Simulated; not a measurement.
# Ce2BiO5VSm, a composed functional: a self-consistent calculation at fixed positions

Program: an electronic-structure code (development build), plane waves with its own PAW datasets. The cell is a stack of two films. It was generated, and needn't be a real material.

## Input

Lengths are in Å, energies in eV and positions fractional. Keys for the starting density, mixing and convergence are left out.

```yaml
crystal:
  lattice:
    - [3.977477, 0.037232, 0.022643]
    - [-0.037232, -3.95379, 0.013589]
    - [0.067582, -0.040557, 11.923373]
  atoms:
    - { symbol: Ce, position: [0.266619, 0.697212, 0.087863], spin: 5.45 }
    - { symbol: Ce, position: [0.780387, 0.231371, 0.318599], spin: 5.45 }
    - { symbol: Bi, position: [0.284315, 0.71735, 0.506085] }
    - { symbol: O, position: [0.780434, 0.723395, 0.205389] }
    - { symbol: O, position: [0.290981, 0.22715, 0.20734] }
    - { symbol: O, position: [0.502063, 0.851036, 0.715757] }
    - { symbol: O, position: [0.989186, 0.84677, 0.872532] }
    - { symbol: O, position: [0.020061, 0.333941, 0.721071] }
    - { symbol: V, position: [0.023369, 0.818915, 0.718133], spin: 4.0 }
    - { symbol: Sm, position: [0.494279, 0.330145, 0.876754], spin: 5.84 }
kpoints:
  mp_grid: { grid: [5, 5, 2], shift: [0.0, 0.5, 0.5] }
magnetization:
  spin_polarized: true
scf:
  occupations: { method: cold, width: 0.0661 }
  lower_state_search: "off"
hamiltonian:
  pseudopotentials: { kind: paw }
  xc: { exchange: { rpw86: 0.18, slater: 0.82 }, correlation: lda }
basis:
  ecutwfc: 420
```

## Result

- Free energy: -38873.0289 eV per cell, -3887.3029 eV per atom (its zero depends on the PAW datasets)
- Valence electrons: 98
- Spin: collinear
- Total spin moment of the cell: about 8.9 μB

Electrons near each atom are the smooth valence density's integral over a sphere (radii in Å: Ce 1.40, Bi 1.40, O 0.95, V 1.40, Sm 1.40). The spheres may overlap, only waves up to 11 Å⁻¹ are summed, and the values aren't ionic charges. The spin moments are the program's own, from other spheres that don't overlap.

| Atom | Electrons | Spin moment, μB |
|---|---|---|
| Ce 1 | 9.39 | 0.96 |
| Ce 2 | 9.30 | 0.42 |
| Bi 3 | 12.84 | -0.03 |
| O 4 | 5.63 | -0.02 |
| O 5 | 5.64 | -0.02 |
| O 6 | 5.62 | -0.05 |
| O 7 | 5.61 | -0.02 |
| O 8 | 5.62 | -0.05 |
| V 9 | 13.05 | 0.73 |
| Sm 10 | 13.74 | 5.63 |

Long-wave Fourier components of the smooth valence density, as its integral over the cell times exp(-iG·r), in electrons:

| h k l | d, Å | Re | Im |
|---|---|---|---|
| 0 0 1 | 11.923 | 3.85 | 11.9 |
| 0 0 2 | 5.961 | -19.7 | 2.05 |
| 1 0 0 | 3.977 | 1.82 | -12.1 |
| 0 0 3 | 3.974 | -11.8 | -1.69 |
| 0 1 0 | 3.953 | -1.43 | 12.7 |
| 1 0 1 | 3.785 | -0.15 | 6.90 |
| 0 1 1 | 3.760 | -10.2 | -4.06 |
| 1 0 -1 | 3.760 | -9.43 | -2.94 |
| 0 1 -1 | 3.744 | 4.75 | -10.6 |
| 1 0 2 | 3.326 | -20.9 | -19.1 |
| 0 1 2 | 3.305 | 10.1 | 5.65 |
| 1 0 -2 | 3.291 | -1.10 | -6.28 |
| 0 1 -2 | 3.284 | -23.5 | 8.36 |
| 0 0 4 | 2.981 | 7.15 | 11.1 |

This state isn't known to be the ground state. It didn't hold when the run was restarted. An open f shell has many self-consistent states, and a run often ends in a higher one.
